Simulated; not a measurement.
# Fe2Ti2O6, r2SCAN: a self-consistent calculation at fixed positions

Program: an electronic-structure code (development build), plane waves with its own PAW datasets. The cell matches entry 9000906 of the Crystallography Open Database, at 1.008 times its volume per atom.

## Input

Lengths are in Å, energies in eV and positions fractional. Keys for the starting density, mixing and convergence are left out.

```yaml
crystal:
  lattice:
    - [2.55109024, 1.47286807, 4.70788552]
    - [-2.55109024, 1.47286807, 4.70788552]
    - [0.0, -2.94574616, 4.70788552]
  atoms:
    - { symbol: Fe, position: [0.35537, 0.35537, 0.35537] }
    - { symbol: Fe, position: [0.64463, 0.64463, 0.64463] }
    - { symbol: Ti, position: [0.1464, 0.1464, 0.1464] }
    - { symbol: Ti, position: [0.8536, 0.8536, 0.8536] }
    - { symbol: O, position: [0.56249, 0.95095, 0.22174] }
    - { symbol: O, position: [0.22174, 0.56249, 0.95095] }
    - { symbol: O, position: [0.95095, 0.22174, 0.56249] }
    - { symbol: O, position: [0.43751, 0.04905, 0.77826] }
    - { symbol: O, position: [0.77826, 0.43751, 0.04905] }
    - { symbol: O, position: [0.04905, 0.77826, 0.43751] }
kpoints:
  mp_grid: { grid: [4, 4, 4], shift: [0.0, 0.0, 0.0] }
magnetization:
  spin_polarized: false
scf:
  occupations: { method: fermi_dirac, width: 0.0266 }
  lower_state_search: "off"
hamiltonian:
  pseudopotentials: { kind: paw }
  xc: r2scan
basis:
  ecutwfc: 500
```

## Result

- Free energy: -17398.1607 eV per cell, -1739.8161 eV per atom (its zero depends on the PAW datasets)
- Energy extrapolated to zero smearing: -17398.1607 eV per cell
- Valence electrons: 92
- k-points at the start of the run: 14
- Spin: not polarised

Electrons near each atom are the smooth valence density's integral over a sphere (radii in Å: Fe 1.40, Ti 1.40, O 0.95). The spheres may overlap, only waves up to 11 Å⁻¹ are summed, and the values aren't ionic charges.

| Atom | Electrons |
|---|---|
| Fe 1 | 15.49 |
| Fe 2 | 15.49 |
| Ti 3 | 11.93 |
| Ti 4 | 11.93 |
| O 5 | 5.75 |
| O 6 | 5.75 |
| O 7 | 5.75 |
| O 8 | 5.75 |
| O 9 | 5.75 |
| O 10 | 5.75 |

Long-wave Fourier components of the smooth valence density, as its integral over the cell times exp(-iG·r), in electrons:

| h k l | d, Å | Re | Im |
|---|---|---|---|
| 1 1 1 | 4.708 | 4.63 | 0.00 |
| 0 0 1 | 4.217 | -3.33 | 0.00 |
| 0 1 0 | 4.217 | -3.33 | 0.00 |
| 1 0 0 | 4.217 | -3.33 | 0.00 |
| 0 1 1 | 3.746 | -13.7 | 0.00 |
| 1 0 1 | 3.746 | -13.7 | 0.00 |
| 1 1 0 | 3.746 | -13.7 | 0.00 |
| 1 1 2 | 2.758 | -28.1 | 0.00 |
| 1 2 1 | 2.758 | -28.1 | 0.00 |
| 2 1 1 | 2.758 | -28.1 | 0.00 |
| 0 1 -1 | 2.551 | 21.6 | 0.00 |
| 1 0 -1 | 2.551 | 21.6 | 0.00 |
| 1 -1 0 | 2.551 | 21.6 | 0.00 |
| 1 2 2 | 2.380 | 0.87 | 0.00 |

This state isn't known to be the ground state.
